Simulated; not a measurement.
# Te2SbAgAs, LDA: a self-consistent calculation at fixed positions

Program: an electronic-structure code (development build), plane waves with its own PAW datasets. The cell is a crystal's, with a point defect. It was generated, and needn't be a real material.

## Input

Lengths are in Å, energies in eV and positions fractional. Keys for the starting density, mixing and convergence are left out.

```yaml
crystal:
  lattice:
    - [4.493835, 0.021326, 0.107109]
    - [0.021326, 4.611566, 0.017928]
    - [0.151476, 0.025354, 6.494969]
  atoms:
    - { symbol: Te, position: [0.018302, 0.001623, 0.016144] }
    - { symbol: Te, position: [0.514212, 0.493254, 0.510832] }
    - { symbol: Sb, position: [0.984088, 0.994445, 0.501881] }
    - { symbol: Ag, position: [0.500476, 0.517659, 0.981281] }
    - { symbol: As, position: [0.489292, 0.99303, 0.196598] }
kpoints:
  mp_grid: { grid: [4, 4, 3], shift: [0.0, 0.0, 0.5] }
magnetization:
  spin_polarized: false
scf:
  occupations: { method: fermi_dirac, width: 0.1092 }
  lower_state_search: "off"
hamiltonian:
  pseudopotentials: { kind: paw }
  xc: lda
basis:
  ecutwfc: 420
```

## Result

- Free energy: -32220.2178 eV per cell, -6444.0436 eV per atom (its zero depends on the PAW datasets)
- Energy extrapolated to zero smearing: -32220.1752 eV per cell
- Valence electrons: 81
- k-points at the start of the run: 26
- Spin: not polarised

Electrons near each atom are the smooth valence density's integral over a sphere (radii in Å: Te 1.40, Sb 1.40, Ag 1.40, As 1.40). The spheres may overlap, only waves up to 11 Å⁻¹ are summed, and the values aren't ionic charges.

| Atom | Electrons |
|---|---|
| Te 1 | 14.19 |
| Te 2 | 14.02 |
| Sb 3 | 12.96 |
| Ag 4 | 17.99 |
| As 5 | 14.20 |

Long-wave Fourier components of the smooth valence density, as its integral over the cell times exp(-iG·r), in electrons:

| h k l | d, Å | Re | Im |
|---|---|---|---|
| 0 0 1 | 6.489 | 8.45 | -11.1 |
| 0 1 0 | 4.611 | 8.21 | 2.04 |
| 1 0 0 | 4.490 | -16.5 | 0.05 |
| 1 0 1 | 3.776 | -7.37 | 3.80 |
| 0 1 1 | 3.772 | 1.47 | -12.4 |
| 0 1 -1 | 3.746 | 0.87 | 15.9 |
| 1 0 -1 | 3.614 | -5.48 | -10.6 |
| 0 0 2 | 3.245 | 33.7 | -7.05 |
| 1 1 0 | 3.232 | 31.8 | -3.14 |
| 1 -1 0 | 3.202 | 31.6 | -0.56 |
| 1 1 1 | 2.939 | -0.63 | 6.86 |
| 1 -1 1 | 2.905 | -0.04 | 11.4 |
| 1 1 -1 | 2.849 | 1.30 | -13.8 |
| 1 -1 -1 | 2.840 | 0.77 | -9.37 |

This state isn't known to be the ground state.
